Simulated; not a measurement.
# PbPtY, PBEsol: a self-consistent calculation at fixed positions

Program: an electronic-structure code (development build), plane waves with its own PAW datasets. The cell is a known structure type with other elements put in, then strained and with its atoms displaced. It was generated, and needn't be a real material.

## Input

Lengths are in Å, energies in eV and positions fractional. Keys for the starting density, mixing and convergence are left out.

```yaml
crystal:
  lattice:
    - [-0.004307, 3.335716, 3.325945]
    - [3.333438, -0.003343, 3.32498]
    - [3.331733, 3.333046, -0.001637]
  atoms:
    - { symbol: Pb, position: [0.034337, 0.038256, 0.954385] }
    - { symbol: Pt, position: [0.252273, 0.252795, 0.245247] }
    - { symbol: "Y", position: [0.57001, 0.528697, 0.502788] }
kpoints:
  mp_grid: { grid: [5, 5, 5], shift: [0.5, 0.5, 0.5] }
magnetization:
  spin_polarized: false
scf:
  occupations: { method: methfessel_paxton, width: 0.0113 }
  lower_state_search: "off"
hamiltonian:
  pseudopotentials: { kind: paw }
  xc: pbesol
basis:
  ecutwfc: 420
```

## Result

- Free energy: -27935.9136 eV per cell, -9311.9712 eV per atom (its zero depends on the PAW datasets)
- Energy extrapolated to zero smearing: -27935.9136 eV per cell
- Valence electrons: 43
- k-points at the start of the run: 63
- Spin: not polarised

Electrons near each atom are the smooth valence density's integral over a sphere (radii in Å: Pb 1.40, Pt 1.40, Y 1.40). The spheres may overlap, only waves up to 11 Å⁻¹ are summed, and the values aren't ionic charges.

| Atom | Electrons |
|---|---|
| Pb 1 | 12.19 |
| Pt 2 | 17.13 |
| Y 3 | 8.98 |

Long-wave Fourier components of the smooth valence density, as its integral over the cell times exp(-iG·r), in electrons:

| h k l | d, Å | Re | Im |
|---|---|---|---|
| 1 0 0 | 3.851 | 2.92 | -12.3 |
| 0 1 0 | 3.849 | 2.27 | -14.2 |
| 0 0 1 | 3.847 | 2.65 | -10.4 |
| 1 1 1 | 3.844 | 3.79 | 15.6 |
| 1 0 1 | 3.336 | 1.60 | -2.19 |
| 0 1 1 | 3.335 | 2.11 | -0.91 |
| 1 1 0 | 3.326 | 0.32 | -6.67 |
| 1 -1 0 | 2.361 | 17.4 | -0.79 |
| 1 1 2 | 2.356 | 16.7 | -1.47 |
| 1 0 -1 | 2.356 | 16.4 | -4.53 |
| 0 1 -1 | 2.356 | 16.7 | -3.76 |
| 2 1 1 | 2.355 | 15.1 | -5.54 |
| 1 2 1 | 2.354 | 15.9 | -5.16 |
| 2 0 1 | 2.012 | 2.40 | 7.97 |

This state isn't known to be the ground state.
